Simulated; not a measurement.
# Zn3CdP4Yb2, PBE: a self-consistent calculation at fixed positions

Program: an electronic-structure code (development build), plane waves with its own PAW datasets. The cell is a crystal's, with a point defect. It was generated, and needn't be a real material.

## Input

Lengths are in Å, energies in eV and positions fractional. Keys for the starting density, mixing and convergence are left out.

```yaml
crystal:
  lattice:
    - [6.260449, 3.600382, -0.009632]
    - [-2.109651, 3.639933, -0.015152]
    - [2.080012, 3.593578, 6.987649]
  atoms:
    - { symbol: Zn, position: [0.356086, 0.686405, 0.627186] }
    - { symbol: Zn, position: [0.837751, 0.178395, 0.645187] }
    - { symbol: Zn, position: [0.147131, 0.83557, 0.369987] }
    - { symbol: Cd, position: [0.654815, 0.319945, 0.360846] }
    - { symbol: P, position: [0.034513, 0.371536, 0.25274] }
    - { symbol: P, position: [0.529132, 0.874425, 0.250992] }
    - { symbol: P, position: [0.453281, 0.140036, 0.7468] }
    - { symbol: P, position: [0.961118, 0.617376, 0.749842] }
    - { symbol: Yb, position: [0.006165, 0.012756, 0.992446] }
    - { symbol: Yb, position: [0.509031, 0.514685, 0.993896] }
kpoints:
  mp_grid: { grid: [3, 5, 3], shift: [0.5, 0.0, 0.0] }
magnetization:
  spin_polarized: false
scf:
  occupations: { method: fermi_dirac }
  lower_state_search: "off"
hamiltonian:
  pseudopotentials: { kind: paw }
  xc: pbe
basis:
  ecutwfc: 420
```

## Result

- Free energy: -48830.5419 eV per cell, -4883.0542 eV per atom (its zero depends on the PAW datasets)
- Energy extrapolated to zero smearing: -48830.4738 eV per cell
- Valence electrons: 124
- k-points at the start of the run: 23
- Spin: not polarised

Electrons near each atom are the smooth valence density's integral over a sphere (radii in Å: Zn 1.40, Cd 1.40, P 1.39, Yb 1.40). The spheres may overlap, only waves up to 11 Å⁻¹ are summed, and the values aren't ionic charges.

| Atom | Electrons |
|---|---|
| Zn 1 | 11.20 |
| Zn 2 | 11.17 |
| Zn 3 | 11.17 |
| Cd 4 | 18.89 |
| P 5 | 4.56 |
| P 6 | 4.60 |
| P 7 | 4.58 |
| P 8 | 4.54 |
| Yb 9 | 22.00 |
| Yb 10 | 21.99 |

Long-wave Fourier components of the smooth valence density, as its integral over the cell times exp(-iG·r), in electrons:

| h k l | d, Å | Re | Im |
|---|---|---|---|
| 0 0 1 | 7.000 | 9.89 | -3.60 |
| 1 0 0 | 6.425 | -4.59 | 7.01 |
| 1 0 1 | 6.411 | 7.23 | 0.08 |
| 0 1 0 | 4.037 | -1.58 | -5.92 |
| 0 1 1 | 4.021 | -3.17 | 4.91 |
| 1 0 -1 | 3.924 | -0.52 | -4.93 |
| 1 0 2 | 3.915 | -4.66 | -4.39 |
| 1 -1 0 | 3.640 | 10.5 | -4.42 |
| 1 1 1 | 3.630 | 8.13 | -7.84 |
| 2 0 1 | 3.611 | 10.7 | 2.68 |
| 0 0 2 | 3.500 | 20.1 | 8.81 |
| 1 -1 1 | 3.236 | 27.6 | 7.73 |
| 1 1 0 | 3.232 | 66.6 | -4.84 |
| 1 -1 -1 | 3.223 | 66.2 | 1.88 |

This state isn't known to be the ground state.
